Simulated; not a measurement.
# S6Ag2C2Bi4, PBE: a self-consistent calculation at fixed positions

Program: an electronic-structure code (development build), plane waves with its own PAW datasets. The cell is a known structure type with other elements put in, at an estimated volume. It was generated, and needn't be a real material.

## Input

Lengths are in Å, energies in eV and positions fractional. Keys for the starting density, mixing and convergence are left out.

```yaml
crystal:
  lattice:
    - [7.393953, 0.0, 0.0]
    - [0.0, 3.80791, 0.0]
    - [-2.351144, 0.0, 10.039922]
  atoms:
    - { symbol: S, position: [0.04252, 0.25, 0.14656] }
    - { symbol: S, position: [0.95748, 0.75, 0.85344] }
    - { symbol: Ag, position: [0.05921, 0.25, 0.40581] }
    - { symbol: Ag, position: [0.94079, 0.75, 0.59419] }
    - { symbol: S, position: [0.6827, 0.25, 0.58521] }
    - { symbol: S, position: [0.3173, 0.75, 0.41479] }
    - { symbol: S, position: [0.1993, 0.25, 0.66085] }
    - { symbol: S, position: [0.8007, 0.75, 0.33915] }
    - { symbol: C, position: [0.59583, 0.25, 0.8966] }
    - { symbol: C, position: [0.40417, 0.75, 0.1034] }
    - { symbol: Bi, position: [0.53801, 0.25, 0.34548] }
    - { symbol: Bi, position: [0.46199, 0.75, 0.65452] }
    - { symbol: Bi, position: [0.18535, 0.25, 0.9271] }
    - { symbol: Bi, position: [0.81465, 0.75, 0.0729] }
kpoints:
  mp_grid: { grid: [3, 5, 2], shift: [0.0, 0.0, 0.0] }
magnetization:
  spin_polarized: false
scf:
  occupations: { method: cold, width: 0.0107 }
  lower_state_search: "off"
hamiltonian:
  pseudopotentials: { kind: paw }
  xc: pbe
basis:
  ecutwfc: 420
```

## Result

- Free energy: -70670.1507 eV per cell, -5047.8679 eV per atom (its zero depends on the PAW datasets)
- Energy extrapolated to zero smearing: -70670.1507 eV per cell
- Valence electrons: 142
- k-points at the start of the run: 12
- Spin: not polarised

Electrons near each atom are the smooth valence density's integral over a sphere (radii in Å: S 1.32, Ag 1.40, C 1.06, Bi 1.40). The spheres may overlap, only waves up to 11 Å⁻¹ are summed, and the values aren't ionic charges.

| Atom | Electrons |
|---|---|
| S 1 | 5.42 |
| S 2 | 5.42 |
| Ag 3 | 18.07 |
| Ag 4 | 18.07 |
| S 5 | 5.46 |
| S 6 | 5.46 |
| S 7 | 5.39 |
| S 8 | 5.39 |
| C 9 | 3.05 |
| C 10 | 3.05 |
| Bi 11 | 12.80 |
| Bi 12 | 12.80 |
| Bi 13 | 12.77 |
| Bi 14 | 12.77 |

Long-wave Fourier components of the smooth valence density, as its integral over the cell times exp(-iG·r), in electrons:

| h k l | d, Å | Re | Im |
|---|---|---|---|
| 0 0 1 | 10.040 | -23.6 | 0.00 |
| 1 0 0 | 7.199 | 20.6 | 0.00 |
| 1 0 -1 | 6.607 | -7.76 | 0.00 |
| 1 0 1 | 5.306 | 4.82 | 0.00 |
| 0 0 2 | 5.020 | 17.6 | 0.00 |
| 1 0 -2 | 4.644 | 2.01 | 0.00 |
| 1 0 2 | 3.737 | 30.2 | 0.00 |
| 2 0 -1 | 3.664 | -20.9 | 0.00 |
| 2 0 0 | 3.600 | 22.4 | 0.00 |
| 0 1 1 | 3.560 | -15.7 | 0.00 |
| 0 1 -1 | 3.560 | 15.7 | 0.00 |
| 1 1 0 | 3.366 | -20.9 | 0.00 |
| 1 -1 0 | 3.366 | 20.9 | 0.00 |
| 0 0 3 | 3.347 | 24.7 | 0.00 |

This state isn't known to be the ground state.
